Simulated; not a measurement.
# WSr2Br6Nb, r2SCAN with spin-orbit coupling: a self-consistent calculation at fixed positions

Program: an electronic-structure code (development build), plane waves with its own PAW datasets. The cell is a known structure type with other elements put in, then strained and with its atoms displaced. It was generated, and needn't be a real material.

## Input

Lengths are in Å, energies in eV and positions fractional. Keys for the starting density, mixing and convergence are left out.

```yaml
crystal:
  lattice:
    - [0.001304, 5.13285, 5.13468]
    - [5.136285, -0.000908, 5.136891]
    - [5.133485, 5.132262, 0.001892]
  atoms:
    - { symbol: W, position: [0.975634, 0.99685, 0.020986] }
    - { symbol: Sr, position: [0.222039, 0.228151, 0.244378] }
    - { symbol: Sr, position: [0.747971, 0.782564, 0.755925] }
    - { symbol: Br, position: [0.813931, 0.245084, 0.238764] }
    - { symbol: Br, position: [0.22575, 0.809357, 0.209172] }
    - { symbol: Br, position: [0.255138, 0.769712, 0.744371] }
    - { symbol: Br, position: [0.740841, 0.317023, 0.743972] }
    - { symbol: Br, position: [0.262894, 0.291778, 0.717937] }
    - { symbol: Br, position: [0.770063, 0.714099, 0.302311] }
    - { symbol: Nb, position: [0.545197, 0.495453, 0.462334] }
kpoints:
  mp_grid: { grid: [3, 3, 3], shift: [0.0, 0.0, 0.0] }
magnetization:
  noncollinear: true
  spin_orbit: true
scf:
  occupations: { method: cold, width: 0.0167 }
hamiltonian:
  pseudopotentials: { kind: paw_fr }
  xc: r2scan
basis:
  ecutwfc: 500
```

## Result

- Free energy: -38773.0020 eV per cell, -3877.3002 eV per atom (its zero depends on the PAW datasets)
- Energy extrapolated to zero smearing: -38773.0020 eV per cell
- Valence electrons: 89
- k-points at the start of the run: 14
- Spin: spinor wavefunctions, with every site's spin moment under 0.01 μB

Electrons near each atom are the smooth valence density's integral over a sphere (radii in Å: W 1.40, Sr 1.40, Br 1.40, Nb 1.40). The spheres may overlap, only waves up to 11 Å⁻¹ are summed, and the values aren't ionic charges.

| Atom | Electrons |
|---|---|
| W 1 | 12.70 |
| Sr 2 | 7.93 |
| Sr 3 | 7.88 |
| Br 4 | 6.43 |
| Br 5 | 6.43 |
| Br 6 | 6.21 |
| Br 7 | 6.28 |
| Br 8 | 6.22 |
| Br 9 | 6.44 |
| Nb 10 | 11.70 |

Long-wave Fourier components of the smooth valence density, as its integral over the cell times exp(-iG·r), in electrons:

| h k l | d, Å | Re | Im |
|---|---|---|---|
| 0 1 0 | 5.931 | 1.43 | -0.04 |
| 1 1 1 | 5.929 | -1.97 | 0.29 |
| 1 0 0 | 5.927 | 5.25 | 4.58 |
| 0 0 1 | 5.926 | 0.14 | -3.73 |
| 1 1 0 | 5.135 | 17.0 | -6.00 |
| 0 1 1 | 5.134 | 17.1 | -1.57 |
| 1 0 1 | 5.133 | 17.2 | -7.46 |
| 1 2 1 | 3.632 | 18.6 | 0.66 |
| 1 -1 0 | 3.631 | 21.0 | -3.07 |
| 0 1 -1 | 3.630 | 22.2 | 2.33 |
| 2 1 1 | 3.630 | 18.6 | 0.40 |
| 1 1 2 | 3.630 | 19.5 | 1.08 |
| 1 0 -1 | 3.629 | 19.6 | 1.50 |
| 1 2 0 | 3.097 | -1.08 | 3.11 |

A later search on this cell and these settings reached a state 46 meV per atom lower, so the state above isn't the ground state.
